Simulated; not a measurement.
# Cu2GeCdSe4, r2SCAN: a self-consistent calculation at fixed positions

Program: an electronic-structure code (development build), plane waves with its own PAW datasets. The cell is a known structure type with other elements put in, at an estimated volume. It was generated, and needn't be a real material.

## Input

Lengths are in Å, energies in eV and positions fractional. Keys for the starting density, mixing and convergence are left out.

```yaml
crystal:
  lattice:
    - [0.0, 5.781412, 0.0]
    - [5.781412, 0.0, 0.0]
    - [2.890706, 2.890706, -5.691153]
  atoms:
    - { symbol: Cu, position: [0.25, 0.75, 0.5] }
    - { symbol: Cu, position: [0.75, 0.25, 0.5] }
    - { symbol: Ge, position: [0.5, 0.5, 0.0] }
    - { symbol: Cd, position: [0.0, 0.0, 0.0] }
    - { symbol: Se, position: [0.3794, 0.3794, 0.7526] }
    - { symbol: Se, position: [0.6206, 0.132, 0.2474] }
    - { symbol: Se, position: [0.868, 0.868, 0.7526] }
    - { symbol: Se, position: [0.132, 0.6206, 0.2474] }
kpoints:
  mp_grid: { grid: [4, 4, 3], shift: [0.0, 0.0, 0.5] }
magnetization:
  spin_polarized: false
scf:
  occupations: { method: fermi_dirac, width: 0.0495 }
  lower_state_search: "off"
hamiltonian:
  pseudopotentials: { kind: paw }
  xc: r2scan
basis:
  ecutwfc: 500
```

## Result

- Free energy: -47748.8599 eV per cell, -5968.6075 eV per atom (its zero depends on the PAW datasets)
- Energy extrapolated to zero smearing: -47748.8594 eV per cell
- Valence electrons: 136
- k-points at the start of the run: 17
- Spin: not polarised

Electrons near each atom are the smooth valence density's integral over a sphere (radii in Å: Cu 1.40, Ge 1.40, Cd 1.40, Se 1.40). The spheres may overlap, only waves up to 11 Å⁻¹ are summed, and the values aren't ionic charges.

| Atom | Electrons |
|---|---|
| Cu 1 | 18.40 |
| Cu 2 | 18.40 |
| Ge 3 | 12.88 |
| Cd 4 | 18.89 |
| Se 5 | 15.12 |
| Se 6 | 15.12 |
| Se 7 | 15.12 |
| Se 8 | 15.12 |

Long-wave Fourier components of the smooth valence density, as its integral over the cell times exp(-iG·r), in electrons:

| h k l | d, Å | Re | Im |
|---|---|---|---|
| 0 0 1 | 5.691 | -4.22 | 0.00 |
| 0 1 0 | 5.155 | 3.78 | 0.00 |
| 0 1 1 | 5.155 | 3.78 | 0.00 |
| 1 0 0 | 5.155 | 3.78 | 0.00 |
| 1 0 1 | 5.155 | 3.78 | 0.00 |
| 1 1 1 | 4.088 | -5.80 | 0.00 |
| 1 -1 0 | 4.088 | -5.80 | 0.00 |
| 1 1 0 | 3.320 | 54.8 | 46.2 |
| 1 1 2 | 3.320 | 54.8 | -46.2 |
| 1 -1 1 | 3.320 | 54.8 | 46.2 |
| 1 -1 -1 | 3.320 | 54.8 | -46.2 |
| 0 1 2 | 3.172 | 5.29 | 0.00 |
| 0 1 -1 | 3.172 | 5.29 | 0.00 |
| 1 0 2 | 3.172 | 5.29 | 0.00 |

This state isn't known to be the ground state.
